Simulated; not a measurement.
# Ag2Se2K2, PBE: a self-consistent calculation at fixed positions

Program: an electronic-structure code (development build), plane waves with its own PAW datasets. The cell matches entry 1509424 of the Crystallography Open Database, at 1.044 times its volume per atom.

## Input

Lengths are in Å, energies in eV and positions fractional. Keys for the starting density, mixing and convergence are left out.

```yaml
crystal:
  lattice:
    - [4.585997, 0.0, 0.0]
    - [0.0, 4.585997, 0.0]
    - [0.0, 0.0, 7.700822]
  atoms:
    - { symbol: Ag, position: [0.0, 0.0, 0.0] }
    - { symbol: Ag, position: [0.5, 0.5, 0.0] }
    - { symbol: Se, position: [0.0, 0.5, 0.2158] }
    - { symbol: Se, position: [0.5, 0.0, 0.7842] }
    - { symbol: K, position: [0.0, 0.5, 0.6579] }
    - { symbol: K, position: [0.5, 0.0, 0.3421] }
kpoints:
  mp_grid: { grid: [4, 4, 3], shift: [0.0, 0.0, 0.5] }
magnetization:
  spin_polarized: false
scf:
  occupations: { method: fermi_dirac }
  lower_state_search: "off"
hamiltonian:
  pseudopotentials: { kind: paw }
  xc: pbe
basis:
  ecutwfc: 420
```

## Result

- Free energy: -29198.8140 eV per cell, -4866.4690 eV per atom (its zero depends on the PAW datasets)
- Energy extrapolated to zero smearing: -29198.8123 eV per cell
- Valence electrons: 88
- k-points at the start of the run: 12
- Spin: not polarised

Electrons near each atom are the smooth valence density's integral over a sphere (radii in Å: Ag 1.40, Se 1.40, K 1.40). The spheres may overlap, only waves up to 11 Å⁻¹ are summed, and the values aren't ionic charges.

| Atom | Electrons |
|---|---|
| Ag 1 | 17.95 |
| Ag 2 | 17.95 |
| Se 3 | 14.96 |
| Se 4 | 14.96 |
| K 5 | 7.84 |
| K 6 | 7.84 |

Long-wave Fourier components of the smooth valence density, as the integral over the cell of the density times exp(-iG·r), in electrons:

| h k l | d, Å | Re | Im |
|---|---|---|---|
| 0 0 1 | 7.701 | 33.2 | 0.00 |
| 0 1 1 | 3.940 | 0.00 | 14.5 |
| 0 1 -1 | 3.940 | 0.00 | -14.5 |
| 1 0 1 | 3.940 | 0.00 | -14.5 |
| 1 0 -1 | 3.940 | 0.00 | 14.5 |
| 0 0 2 | 3.850 | 1.41 | 0.00 |
| 1 1 0 | 3.243 | -7.04 | 0.00 |
| 1 -1 0 | 3.243 | -7.04 | 0.00 |
| 1 1 1 | 2.989 | 26.2 | 0.00 |
| 1 1 -1 | 2.989 | 26.2 | 0.00 |
| 1 -1 1 | 2.989 | 26.2 | 0.00 |
| 1 -1 -1 | 2.989 | 26.2 | 0.00 |
| 0 1 2 | 2.949 | 0.00 | 18.0 |
| 0 1 -2 | 2.949 | 0.00 | -18.0 |

This state isn't known to be the ground state.
